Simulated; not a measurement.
# Tl4Zr2S6, PBE: a self-consistent calculation at fixed positions

Program: an electronic-structure code (development build), plane waves with its own PAW datasets. The cell is strained, with displaced atoms. It was generated, and needn't be a real material.

## Input

Lengths are in Å, energies in eV and positions fractional. Keys for the starting density, mixing and convergence are left out.

```yaml
crystal:
  lattice:
    - [7.901014, 0.000134, 0.007892]
    - [6.4e-05, 3.755961, 0.002714]
    - [-1.324298, 0.007322, 10.152846]
  atoms:
    - { symbol: Tl, position: [0.067311, 0.268064, 0.652153] }
    - { symbol: Tl, position: [0.95352, 0.75486, 0.344177] }
    - { symbol: Tl, position: [0.742741, 0.289019, 0.007632] }
    - { symbol: Tl, position: [0.235387, 0.784301, 0.990127] }
    - { symbol: Zr, position: [0.431309, 0.299676, 0.330507] }
    - { symbol: Zr, position: [0.609666, 0.778938, 0.66089] }
    - { symbol: S, position: [0.133067, 0.229592, 0.196531] }
    - { symbol: S, position: [0.864314, 0.763819, 0.810299] }
    - { symbol: S, position: [0.475032, 0.223233, 0.77585] }
    - { symbol: S, position: [0.542658, 0.735572, 0.205515] }
    - { symbol: S, position: [0.668475, 0.234822, 0.517761] }
    - { symbol: S, position: [0.300166, 0.767009, 0.463985] }
kpoints:
  mp_grid: { grid: [3, 5, 2], shift: [0.5, 0.0, 0.0] }
magnetization:
  spin_polarized: false
scf:
  occupations: { method: fermi_dirac }
  lower_state_search: "off"
hamiltonian:
  pseudopotentials: { kind: paw }
  xc: pbe
basis:
  ecutwfc: 420
```

## Result

- Free energy: -59567.6143 eV per cell, -4963.9679 eV per atom (its zero depends on the PAW datasets)
- Energy extrapolated to zero smearing: -59567.6138 eV per cell
- Valence electrons: 112
- k-points at the start of the run: 16
- Spin: not polarised

Electrons near each atom are the smooth valence density's integral over a sphere (radii in Å: Tl 1.40, Zr 1.40, S 1.32). The spheres may overlap, only waves up to 11 Å⁻¹ are summed, and the values aren't ionic charges.

| Atom | Electrons |
|---|---|
| Tl 1 | 11.15 |
| Tl 2 | 11.20 |
| Tl 3 | 11.17 |
| Tl 4 | 11.17 |
| Zr 5 | 10.11 |
| Zr 6 | 10.24 |
| S 7 | 5.30 |
| S 8 | 5.37 |
| S 9 | 5.40 |
| S 10 | 5.44 |
| S 11 | 5.58 |
| S 12 | 5.38 |

Long-wave Fourier components of the smooth valence density, as the integral over the cell of the density times exp(-iG·r), in electrons:

| h k l | d, Å | Re | Im |
|---|---|---|---|
| 0 0 1 | 10.154 | -5.44 | -0.88 |
| 1 0 0 | 7.836 | -3.08 | 1.08 |
| 1 0 -1 | 6.628 | 9.68 | -0.30 |
| 1 0 1 | 5.851 | -6.42 | 0.83 |
| 0 0 2 | 5.077 | -2.42 | 0.01 |
| 1 0 -2 | 4.535 | -1.89 | -1.04 |
| 1 0 2 | 4.031 | 3.40 | 0.23 |
| 2 0 0 | 3.918 | 2.98 | -7.47 |
| 2 0 -1 | 3.824 | -32.6 | 4.26 |
| 0 1 0 | 3.756 | -0.09 | 0.41 |
| 0 1 1 | 3.524 | 2.33 | 3.27 |
| 0 1 -1 | 3.521 | -2.14 | -2.63 |
| 2 0 1 | 3.507 | -9.30 | -2.86 |
| 1 1 0 | 3.387 | 3.13 | 0.96 |

This state isn't known to be the ground state.
